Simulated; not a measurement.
# W2, r2SCAN: a self-consistent calculation at fixed positions

Program: an electronic-structure code (development build), plane waves with its own PAW datasets. The cell matches entry 9006487 of the Crystallography Open Database, at 1.045 times its volume per atom.

## Input

Lengths are in Å, energies in eV and positions fractional. Keys for the starting density, mixing and convergence are left out.

```yaml
crystal:
  lattice:
    - [0.0, 0.0, 3.21432646]
    - [3.21432646, 0.0, 0.0]
    - [0.0, 3.21432646, 0.0]
  atoms:
    - { symbol: W, position: [0.0, 0.0, 0.0] }
    - { symbol: W, position: [0.5, 0.5, 0.5] }
kpoints:
  mp_grid: { grid: [6, 6, 6], shift: [0.0, 0.0, 0.0] }
magnetization:
  spin_polarized: false
scf:
  occupations: { method: gaussian, width: 0.2686 }
hamiltonian:
  pseudopotentials: { kind: paw }
  xc: r2scan
basis:
  ecutwfc: 500
```

## Result

- Free energy: -20794.5775 eV per cell, -10397.2888 eV per atom (its zero depends on the PAW datasets)
- Energy extrapolated to zero smearing: -20794.5659 eV per cell
- Valence electrons: 28
- k-points at the start of the run: 20
- Spin: not polarised

Electrons near each atom are the smooth valence density's integral over a sphere (radii in Å: W 1.40). The spheres may overlap, only waves up to 11 Å⁻¹ are summed, and the values aren't ionic charges.

| Atom | Electrons |
|---|---|
| W 1 | 12.54 |
| W 2 | 12.54 |

Long-wave Fourier components of the smooth valence density, as its integral over the cell times exp(-iG·r), in electrons:

| h k l | d, Å | Re | Im |
|---|---|---|---|
| 0 1 1 | 2.273 | 9.81 | 0.00 |
| 0 1 -1 | 2.273 | 9.81 | 0.00 |
| 1 0 1 | 2.273 | 9.81 | 0.00 |
| 1 0 -1 | 2.273 | 9.81 | 0.00 |
| 1 1 0 | 2.273 | 9.81 | 0.00 |
| 1 -1 0 | 2.273 | 9.81 | 0.00 |
| 0 0 2 | 1.607 | 4.47 | 0.00 |
| 0 2 0 | 1.607 | 4.47 | 0.00 |
| 2 0 0 | 1.607 | 4.47 | 0.00 |
| 1 1 2 | 1.312 | 2.20 | 0.00 |
| 1 1 -2 | 1.312 | 2.20 | 0.00 |
| 1 2 1 | 1.312 | 2.20 | 0.00 |
| 1 2 -1 | 1.312 | 2.20 | 0.00 |
| 1 -2 1 | 1.312 | 2.20 | 0.00 |

This state isn't known to be the ground state.
